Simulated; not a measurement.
# Pt2Si, a composed functional: a self-consistent calculation at fixed positions

Program: an electronic-structure code (development build), plane waves with its own PAW datasets. The cell matches entry 1539010 of the Crystallography Open Database, at 0.981 times its volume per atom.

## Input

Lengths are in Å, energies in eV and positions fractional. Keys for the starting density, mixing and convergence are left out.

```yaml
crystal:
  lattice:
    - [-1.96144579, 1.96144579, 2.96253831]
    - [1.96144579, -1.96144579, 2.96253831]
    - [1.96144579, 1.96144579, -2.96253831]
  atoms:
    - { symbol: Pt, position: [0.75, 0.25, 0.5] }
    - { symbol: Pt, position: [0.25, 0.75, 0.5] }
    - { symbol: Si, position: [0.0, 0.0, 0.0] }
kpoints:
  mp_grid: { grid: [6, 6, 6], shift: [0.5, 0.5, 0.5] }
magnetization:
  spin_polarized: false
scf:
  occupations: { method: fermi_dirac }
  lower_state_search: "off"
hamiltonian:
  pseudopotentials: { kind: paw }
  xc: { exchange: slater, correlation: pbe }
basis:
  ecutwfc: 420
```

## Result

- Free energy: -24904.8143 eV per cell, -8301.6048 eV per atom (its zero depends on the PAW datasets)
- Energy extrapolated to zero smearing: -24904.8040 eV per cell
- Valence electrons: 40
- k-points at the start of the run: 28
- Spin: not polarised

Electrons near each atom are the smooth valence density's integral over a sphere (radii in Å: Pt 1.40, Si 1.40). The spheres may overlap, only waves up to 11 Å⁻¹ are summed, and the values aren't ionic charges.

| Atom | Electrons |
|---|---|
| Pt 1 | 17.23 |
| Pt 2 | 17.23 |
| Si 3 | 4.20 |

Long-wave Fourier components of the smooth valence density, as its integral over the cell times exp(-iG·r), in electrons:

| h k l | d, Å | Re | Im |
|---|---|---|---|
| 0 1 0 | 3.271 | 1.26 | 0.00 |
| 0 1 -1 | 3.271 | 1.26 | 0.00 |
| 1 0 0 | 3.271 | 1.26 | 0.00 |
| 1 0 -1 | 3.271 | 1.26 | 0.00 |
| 1 1 -1 | 2.962 | -20.3 | 0.00 |
| 0 0 1 | 2.774 | -19.1 | 0.00 |
| 1 -1 0 | 2.774 | -19.1 | 0.00 |
| 1 1 0 | 2.025 | 12.9 | 0.00 |
| 0 2 -1 | 2.025 | 12.9 | 0.00 |
| 1 1 -2 | 2.025 | 12.9 | 0.00 |
| 2 0 -1 | 2.025 | 12.9 | 0.00 |
| 1 -1 1 | 1.961 | 12.2 | 0.00 |
| 1 -1 -1 | 1.961 | 12.2 | 0.00 |
| 1 2 -1 | 1.764 | -0.24 | 0.00 |

This state isn't known to be the ground state.
